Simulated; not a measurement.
# Se2Li4Bi2O6Al2, a composed functional: a self-consistent calculation at fixed positions

Program: an electronic-structure code (development build), plane waves with its own PAW datasets. The cell is a stack of two films. It was generated, and needn't be a real material.

## Input

Lengths are in Å, energies in eV and positions fractional. Keys for the starting density, mixing and convergence are left out.

```yaml
crystal:
  lattice:
    - [4.540176, 0.03765, 0.016409]
    - [2.23748, -4.305072, -0.031669]
    - [0.039031, 0.109518, 11.954064]
  atoms:
    - { symbol: Se, position: [0.463645, 0.49166, 0.120895] }
    - { symbol: Se, position: [0.836187, 0.796109, 0.381042] }
    - { symbol: Li, position: [0.824023, 0.804478, 0.17153] }
    - { symbol: Li, position: [0.179462, 0.153416, 0.430317] }
    - { symbol: Li, position: [0.142607, 0.150513, 0.072076] }
    - { symbol: Li, position: [0.494603, 0.471803, 0.306719] }
    - { symbol: Bi, position: [0.949488, 0.983104, 0.613638] }
    - { symbol: Bi, position: [0.298835, 0.28859, 0.858272] }
    - { symbol: O, position: [0.422786, 0.485204, 0.552948] }
    - { symbol: O, position: [0.507161, 0.929467, 0.562434] }
    - { symbol: O, position: [0.969173, 0.414787, 0.56241] }
    - { symbol: O, position: [0.751503, 0.288198, 0.787128] }
    - { symbol: O, position: [0.847802, 0.751797, 0.788403] }
    - { symbol: O, position: [0.280912, 0.839593, 0.795382] }
    - { symbol: Al, position: [0.933479, 0.964057, 0.936331] }
    - { symbol: Al, position: [0.620436, 0.621756, 0.695834] }
kpoints:
  mp_grid: { grid: [5, 4, 2], shift: [0.0, 0.5, 0.5] }
magnetization:
  spin_polarized: false
scf:
  occupations: { method: cold, width: 0.0269 }
  lower_state_search: "off"
hamiltonian:
  pseudopotentials: { kind: paw }
  xc: { exchange: r2scan, correlation: pbe }
total_charge: -1
basis:
  ecutwfc: 500
```

## Result

- Free energy: -41075.7272 eV per cell, -2567.2330 eV per atom (its zero depends on the PAW datasets)
- Energy extrapolated to zero smearing: -41075.7270 eV per cell
- Valence electrons: 117
- k-points at the start of the run: 20
- Spin: not polarised

Electrons near each atom are the smooth valence density's integral over a sphere (radii in Å: Se 1.40, Li 1.40, Bi 1.40, O 0.95, Al 1.40). The spheres may overlap, only waves up to 11 Å⁻¹ are summed, and the values aren't ionic charges.

| Atom | Electrons |
|---|---|
| Se 1 | 15.15 |
| Se 2 | 15.08 |
| Li 3 | 2.70 |
| Li 4 | 2.96 |
| Li 5 | 2.82 |
| Li 6 | 2.79 |
| Bi 7 | 12.75 |
| Bi 8 | 12.78 |
| O 9 | 5.47 |
| O 10 | 5.66 |
| O 11 | 5.60 |
| O 12 | 5.81 |
| O 13 | 5.79 |
| O 14 | 5.78 |
| Al 15 | 2.14 |
| Al 16 | 3.69 |

Long-wave Fourier components of the smooth valence density, as its integral over the cell times exp(-iG·r), in electrons:

| h k l | d, Å | Re | Im |
|---|---|---|---|
| 0 0 1 | 11.952 | -12.2 | 18.6 |
| 0 0 2 | 5.976 | -1.52 | -3.65 |
| 0 1 0 | 4.323 | -3.32 | 5.95 |
| 0 1 -1 | 4.089 | -23.6 | -24.4 |
| 1 0 0 | 4.046 | -0.72 | 4.26 |
| 0 1 1 | 4.042 | -3.60 | -2.34 |
| 1 1 0 | 3.994 | 4.45 | 15.6 |
| 0 0 3 | 3.984 | -20.1 | -6.48 |
| 1 0 1 | 3.849 | -9.07 | -6.77 |
| 1 0 -1 | 3.815 | -21.0 | -22.9 |
| 1 1 -1 | 3.791 | 1.99 | -0.69 |
| 1 1 1 | 3.785 | 13.8 | -1.53 |
| 0 1 -2 | 3.534 | 3.75 | -12.0 |
| 0 1 2 | 3.473 | -3.44 | 2.31 |

This state isn't known to be the ground state.
